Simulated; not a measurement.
# Be6P2Bi2, PBE: a self-consistent calculation at fixed positions

Program: an electronic-structure code (development build), plane waves with its own PAW datasets. The cell is a known structure type with other elements put in, then strained and with its atoms displaced. It was generated, and needn't be a real material.

## Input

Lengths are in Å, energies in eV and positions fractional. Keys for the starting density, mixing and convergence are left out.

```yaml
crystal:
  lattice:
    - [-0.000155, 5.995148, -0.000148]
    - [3.449809, -2.997761, 3.92264]
    - [3.44967, 2.997582, -3.922654]
  atoms:
    - { symbol: Be, position: [0.49361, 0.294228, 0.307127] }
    - { symbol: Be, position: [0.51168, 0.693054, 0.688348] }
    - { symbol: P, position: [0.3379, 0.338746, 0.669381] }
    - { symbol: P, position: [0.66859, 0.667104, 0.336674] }
    - { symbol: Bi, position: [0.993872, 0.728777, 0.732652] }
    - { symbol: Bi, position: [0.003557, 0.26336, 0.264798] }
    - { symbol: Be, position: [0.465231, 0.224611, 0.78087] }
    - { symbol: Be, position: [0.974185, 0.219282, 0.770344] }
    - { symbol: Be, position: [0.536253, 0.781718, 0.222393] }
    - { symbol: Be, position: [0.018615, 0.773817, 0.224825] }
kpoints:
  mp_grid: { grid: [4, 4, 4], shift: [0.0, 0.0, 0.0] }
magnetization:
  spin_polarized: false
scf:
  occupations: { method: fermi_dirac }
  lower_state_search: "off"
hamiltonian:
  pseudopotentials: { kind: paw }
  xc: pbe
basis:
  ecutwfc: 420
```

## Result

- Free energy: -26848.4286 eV per cell, -2684.8429 eV per atom (its zero depends on the PAW datasets)
- Energy extrapolated to zero smearing: -26848.3688 eV per cell
- Valence electrons: 52
- k-points at the start of the run: 36
- Spin: not polarised

Electrons near each atom are the smooth valence density's integral over a sphere (radii in Å: Be 1.31, P 1.39, Bi 1.40). The spheres may overlap, only waves up to 11 Å⁻¹ are summed, and the values aren't ionic charges.

| Atom | Electrons |
|---|---|
| Be 1 | 2.35 |
| Be 2 | 2.58 |
| P 3 | 5.69 |
| P 4 | 5.69 |
| Bi 5 | 12.84 |
| Bi 6 | 12.84 |
| Be 7 | 2.19 |
| Be 8 | 2.07 |
| Be 9 | 2.11 |
| Be 10 | 2.21 |

Long-wave Fourier components of the smooth valence density, as its integral over the cell times exp(-iG·r), in electrons:

| h k l | d, Å | Re | Im |
|---|---|---|---|
| 0 0 1 | 5.181 | -6.17 | 0.05 |
| 0 1 0 | 5.181 | -6.23 | -0.01 |
| 1 -1 1 | 4.764 | 16.6 | -0.04 |
| 1 0 0 | 4.763 | 16.7 | 0.36 |
| 1 -1 0 | 4.526 | 5.98 | -0.04 |
| 1 0 1 | 4.525 | 4.60 | -0.33 |
| 0 1 -1 | 3.923 | 15.5 | 0.39 |
| 0 1 1 | 3.450 | -10.9 | -0.84 |
| 2 -1 1 | 2.998 | 18.8 | -0.31 |
| 1 -2 1 | 2.964 | -2.93 | 0.06 |
| 1 -1 2 | 2.964 | -3.46 | 0.05 |
| 1 0 -1 | 2.964 | -2.73 | 0.02 |
| 1 1 0 | 2.964 | -3.88 | 0.03 |
| 1 -2 0 | 2.794 | -15.4 | 0.53 |

This state isn't known to be the ground state.
